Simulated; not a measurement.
# Ca2Pb6, r2SCAN: a self-consistent calculation at fixed positions

Program: an electronic-structure code (development build), plane waves with its own PAW datasets. The cell is strained, with displaced atoms. It was generated, and needn't be a real material.

## Input

Lengths are in Å, energies in eV and positions fractional. Keys for the starting density, mixing and convergence are left out.

```yaml
crystal:
  lattice:
    - [4.667375, -0.029922, -4.884918]
    - [-0.093133, 4.898808, -0.063212]
    - [4.892971, -0.156345, 5.110515]
  atoms:
    - { symbol: Ca, position: [0.023311, 0.973497, 0.003894] }
    - { symbol: Ca, position: [0.482025, 0.032603, 0.506027] }
    - { symbol: Pb, position: [0.251594, 0.467496, 0.768831] }
    - { symbol: Pb, position: [0.713419, 0.517018, 0.247254] }
    - { symbol: Pb, position: [0.009056, 0.993319, 0.477567] }
    - { symbol: Pb, position: [0.530315, 0.045625, 0.006993] }
    - { symbol: Pb, position: [0.300383, 0.519561, 0.244578] }
    - { symbol: Pb, position: [0.760769, 0.545025, 0.758583] }
kpoints:
  mp_grid: { grid: [3, 4, 3], shift: [0.5, 0.0, 0.0] }
magnetization:
  spin_polarized: false
scf:
  occupations: { method: fermi_dirac }
  lower_state_search: "off"
hamiltonian:
  pseudopotentials: { kind: paw }
  xc: r2scan
basis:
  ecutwfc: 500
```

## Result

- Free energy: -75170.7425 eV per cell, -9396.3428 eV per atom (its zero depends on the PAW datasets)
- Energy extrapolated to zero smearing: -75170.6993 eV per cell
- Valence electrons: 104
- k-points at the start of the run: 19
- Spin: not polarised

Electrons near each atom are the smooth valence density's integral over a sphere (radii in Å: Ca 1.40, Pb 1.40). The spheres may overlap, only waves up to 11 Å⁻¹ are summed, and the values aren't ionic charges.

| Atom | Electrons |
|---|---|
| Ca 1 | 8.40 |
| Ca 2 | 8.42 |
| Pb 3 | 12.05 |
| Pb 4 | 12.12 |
| Pb 5 | 12.01 |
| Pb 6 | 12.09 |
| Pb 7 | 12.14 |
| Pb 8 | 12.03 |

Long-wave Fourier components of the smooth valence density, as its integral over the cell times exp(-iG·r), in electrons:

| h k l | d, Å | Re | Im |
|---|---|---|---|
| 0 0 1 | 7.063 | 2.84 | -2.23 |
| 1 0 0 | 6.749 | -5.64 | -0.38 |
| 1 0 -1 | 4.992 | -6.58 | -3.40 |
| 0 1 0 | 4.895 | -6.28 | 0.41 |
| 1 0 1 | 4.774 | -5.98 | 6.36 |
| 0 1 -1 | 4.111 | -3.87 | 0.55 |
| 1 -1 0 | 3.982 | 9.03 | -5.76 |
| 1 1 0 | 3.943 | 1.15 | 4.57 |
| 0 1 1 | 3.941 | -0.83 | -1.65 |
| 1 1 -1 | 3.538 | -3.19 | 15.1 |
| 0 0 2 | 3.531 | -5.08 | 2.99 |
| 1 -1 1 | 3.484 | -4.69 | -1.29 |
| 1 -1 -1 | 3.454 | -5.15 | 2.73 |
| 2 0 0 | 3.375 | -3.33 | -1.88 |

This state isn't known to be the ground state.
